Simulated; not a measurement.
# Ca4Cu4Sb4, a composed functional: a self-consistent calculation at fixed positions

Program: an electronic-structure code (development build), plane waves with its own PAW datasets. The cell is a crystal's, with a point defect. It was generated, and needn't be a real material.

## Input

Lengths are in Å, energies in eV and positions fractional. Keys for the starting density, mixing and convergence are left out.

```yaml
crystal:
  lattice:
    - [7.425023, 0.010658, 0.053254]
    - [0.006346, 4.441489, -0.013796]
    - [0.057986, -0.025226, 7.986631]
  atoms:
    - { symbol: Ca, position: [0.006997, 0.245375, 0.694157] }
    - { symbol: Ca, position: [0.472365, 0.743652, 0.208463] }
    - { symbol: Cu, position: [0.502856, 0.247996, 0.800876] }
    - { symbol: Ca, position: [0.985366, 0.74524, 0.298315] }
    - { symbol: Sb, position: [0.260281, 0.24854, 0.393388] }
    - { symbol: Sb, position: [0.247779, 0.77529, 0.886839] }
    - { symbol: Sb, position: [0.774745, 0.272652, 0.107456] }
    - { symbol: Sb, position: [0.744965, 0.765369, 0.598968] }
    - { symbol: Ca, position: [0.151721, 0.238229, 0.061222] }
    - { symbol: Cu, position: [0.349588, 0.749777, 0.563585] }
    - { symbol: Cu, position: [0.652234, 0.278236, 0.423262] }
    - { symbol: Cu, position: [0.860486, 0.762947, 0.936958] }
kpoints:
  mp_grid: { grid: [3, 4, 3], shift: [0.5, 0.0, 0.5] }
magnetization:
  spin_polarized: false
scf:
  occupations: { method: gaussian, width: 0.2969 }
  lower_state_search: "off"
hamiltonian:
  pseudopotentials: { kind: paw }
  xc: { exchange: r2scan, correlation: pbesol }
basis:
  ecutwfc: 500
```

## Result

- Free energy: -59882.3959 eV per cell, -4990.1997 eV per atom (its zero depends on the PAW datasets)
- Energy extrapolated to zero smearing: -59882.3844 eV per cell
- Valence electrons: 176
- k-points at the start of the run: 19
- Spin: not polarised

Electrons near each atom are the smooth valence density's integral over a sphere (radii in Å: Ca 1.40, Cu 1.40, Sb 1.40). The spheres may overlap, only waves up to 11 Å⁻¹ are summed, and the values aren't ionic charges.

| Atom | Electrons |
|---|---|
| Ca 1 | 8.49 |
| Ca 2 | 8.46 |
| Cu 3 | 18.04 |
| Ca 4 | 8.53 |
| Sb 5 | 13.42 |
| Sb 6 | 13.39 |
| Sb 7 | 13.36 |
| Sb 8 | 13.25 |
| Ca 9 | 8.88 |
| Cu 10 | 18.39 |
| Cu 11 | 18.40 |
| Cu 12 | 18.45 |

Long-wave Fourier components of the smooth valence density, as the integral over the cell of the density times exp(-iG·r), in electrons:

| h k l | d, Å | Re | Im |
|---|---|---|---|
| 0 0 1 | 7.986 | -6.34 | 10.7 |
| 1 0 0 | 7.424 | -12.5 | 5.92 |
| 1 0 1 | 5.477 | 27.5 | -0.54 |
| 1 0 -1 | 5.399 | 18.1 | 12.7 |
| 0 1 0 | 4.441 | 0.27 | 0.05 |
| 0 0 2 | 3.993 | 17.2 | 14.7 |
| 0 1 -1 | 3.892 | 17.9 | -0.91 |
| 0 1 1 | 3.871 | -11.0 | 9.28 |
| 1 1 0 | 3.816 | 10.9 | 10.4 |
| 1 -1 0 | 3.807 | -5.71 | -18.3 |
| 2 0 0 | 3.712 | -21.7 | 15.4 |
| 1 0 2 | 3.538 | 12.7 | 0.43 |
| 1 0 -2 | 3.496 | -0.02 | 9.96 |
| 1 -1 1 | 3.453 | 11.0 | -6.16 |

This state isn't known to be the ground state.
